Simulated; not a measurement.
# Ni2Te2, PBEsol: a self-consistent calculation at fixed positions

Program: an electronic-structure code (development build), plane waves with its own PAW datasets. The cell matches entry 1537872 of the Crystallography Open Database, at 0.990 times its volume per atom.

## Input

Lengths are in Å, energies in eV and positions fractional. Keys for the starting density, mixing and convergence are left out.

```yaml
crystal:
  lattice:
    - [1.975147, 3.42105, 0.0]
    - [-1.975147, 3.42105, 0.0]
    - [0.0, 0.0, 5.332497]
  atoms:
    - { symbol: Ni, position: [0.0, 0.0, 0.0] }
    - { symbol: Ni, position: [0.0, 0.0, 0.5] }
    - { symbol: Te, position: [0.3333, 0.3334, 0.25] }
    - { symbol: Te, position: [0.6666, 0.6667, 0.75] }
kpoints:
  mp_grid: { grid: [5, 5, 4], shift: [0.0, 0.0, 0.5] }
magnetization:
  spin_polarized: false
scf:
  occupations: { method: fermi_dirac }
  lower_state_search: "off"
hamiltonian:
  pseudopotentials: { kind: paw }
  xc: pbesol
basis:
  ecutwfc: 420
```

## Result

- Free energy: -25413.8801 eV per cell, -6353.4700 eV per atom (its zero depends on the PAW datasets)
- Energy extrapolated to zero smearing: -25413.8387 eV per cell
- Valence electrons: 68
- k-points at the start of the run: 18
- Spin: not polarised

Electrons near each atom are the smooth valence density's integral over a sphere (radii in Å: Ni 1.38, Te 1.40). The spheres may overlap, only waves up to 11 Å⁻¹ are summed, and the values aren't ionic charges.

| Atom | Electrons |
|---|---|
| Ni 1 | 17.81 |
| Ni 2 | 17.81 |
| Te 3 | 14.19 |
| Te 4 | 14.19 |

Long-wave Fourier components of the smooth valence density, as its integral over the cell times exp(-iG·r), in electrons:

| h k l | d, Å | Re | Im |
|---|---|---|---|
| 0 1 0 | 3.421 | 18.5 | 0.00 |
| 1 0 0 | 3.421 | 18.5 | 0.00 |
| 1 1 0 | 3.421 | 18.5 | 0.00 |
| 0 1 1 | 2.879 | -15.6 | 0.00 |
| 0 1 -1 | 2.879 | 15.6 | 0.00 |
| 1 0 1 | 2.879 | -15.6 | 0.00 |
| 1 0 -1 | 2.879 | 15.6 | 0.00 |
| 1 1 1 | 2.879 | 15.6 | 0.00 |
| 1 1 -1 | 2.879 | -15.6 | 0.00 |
| 0 0 2 | 2.666 | 8.90 | 0.00 |
| 0 1 2 | 2.103 | 28.2 | 0.00 |
| 0 1 -2 | 2.103 | 28.2 | 0.00 |
| 1 0 2 | 2.103 | 28.2 | 0.00 |
| 1 0 -2 | 2.103 | 28.2 | 0.00 |

This state isn't known to be the ground state.
